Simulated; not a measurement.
# Nb2Al2B2, r2SCAN: a self-consistent calculation at fixed positions

Program: an electronic-structure code (development build), plane waves with its own PAW datasets. The cell is a known structure type with other elements put in, at an estimated volume. It was generated, and needn't be a real material.

## Input

Lengths are in Å, energies in eV and positions fractional. Keys for the starting density, mixing and convergence are left out.

```yaml
crystal:
  lattice:
    - [3.19212709, 0.0, 0.0]
    - [1.59606404, -6.94659639, 0.0]
    - [0.0, 0.0, -3.08734309]
  atoms:
    - { symbol: Nb, position: [0.41052, 0.17896, 0.75] }
    - { symbol: Nb, position: [0.58948, 0.82104, 0.25] }
    - { symbol: Al, position: [0.19849, 0.60302, 0.75] }
    - { symbol: Al, position: [0.80151, 0.39698, 0.25] }
    - { symbol: B, position: [0.9662, 0.0676, 0.25] }
    - { symbol: B, position: [0.0338, 0.9324, 0.75] }
kpoints:
  mp_grid: { grid: [6, 3, 6], shift: [0.0, 0.0, 0.0] }
magnetization:
  spin_polarized: false
scf:
  occupations: { method: fermi_dirac }
  lower_state_search: "off"
hamiltonian:
  pseudopotentials: { kind: paw }
  xc: r2scan
basis:
  ecutwfc: 500
```

## Result

- Free energy: -10524.1591 eV per cell, -1754.0265 eV per atom (its zero depends on the PAW datasets)
- Energy extrapolated to zero smearing: -10524.1231 eV per cell
- Valence electrons: 38
- k-points at the start of the run: 40
- Spin: not polarised

Electrons near each atom are the smooth valence density's integral over a sphere (radii in Å: Nb 1.40, Al 1.40, B 1.15). The spheres may overlap, only waves up to 11 Å⁻¹ are summed, and the values aren't ionic charges.

| Atom | Electrons |
|---|---|
| Nb 1 | 11.87 |
| Nb 2 | 11.87 |
| Al 3 | 2.63 |
| Al 4 | 2.63 |
| B 5 | 3.42 |
| B 6 | 3.42 |

Long-wave Fourier components of the smooth valence density, as its integral over the cell times exp(-iG·r), in electrons:

| h k l | d, Å | Re | Im |
|---|---|---|---|
| 0 1 0 | 6.947 | 10.9 | 0.00 |
| 0 2 0 | 3.473 | -7.20 | 0.00 |
| 1 0 0 | 3.111 | -8.76 | 0.00 |
| 1 1 0 | 3.111 | -8.76 | 0.00 |
| 0 1 1 | 2.821 | 9.88 | 0.00 |
| 0 1 -1 | 2.821 | -9.88 | 0.00 |
| 1 2 0 | 2.628 | 2.75 | 0.00 |
| 1 -1 0 | 2.628 | 2.74 | 0.00 |
| 0 3 0 | 2.316 | -8.76 | 0.00 |
| 0 2 1 | 2.308 | 6.11 | 0.00 |
| 0 2 -1 | 2.308 | -6.11 | 0.00 |
| 1 0 1 | 2.191 | 4.82 | 0.00 |
| 1 0 -1 | 2.191 | -4.82 | 0.00 |
| 1 1 1 | 2.191 | -4.82 | 0.00 |

This state isn't known to be the ground state.
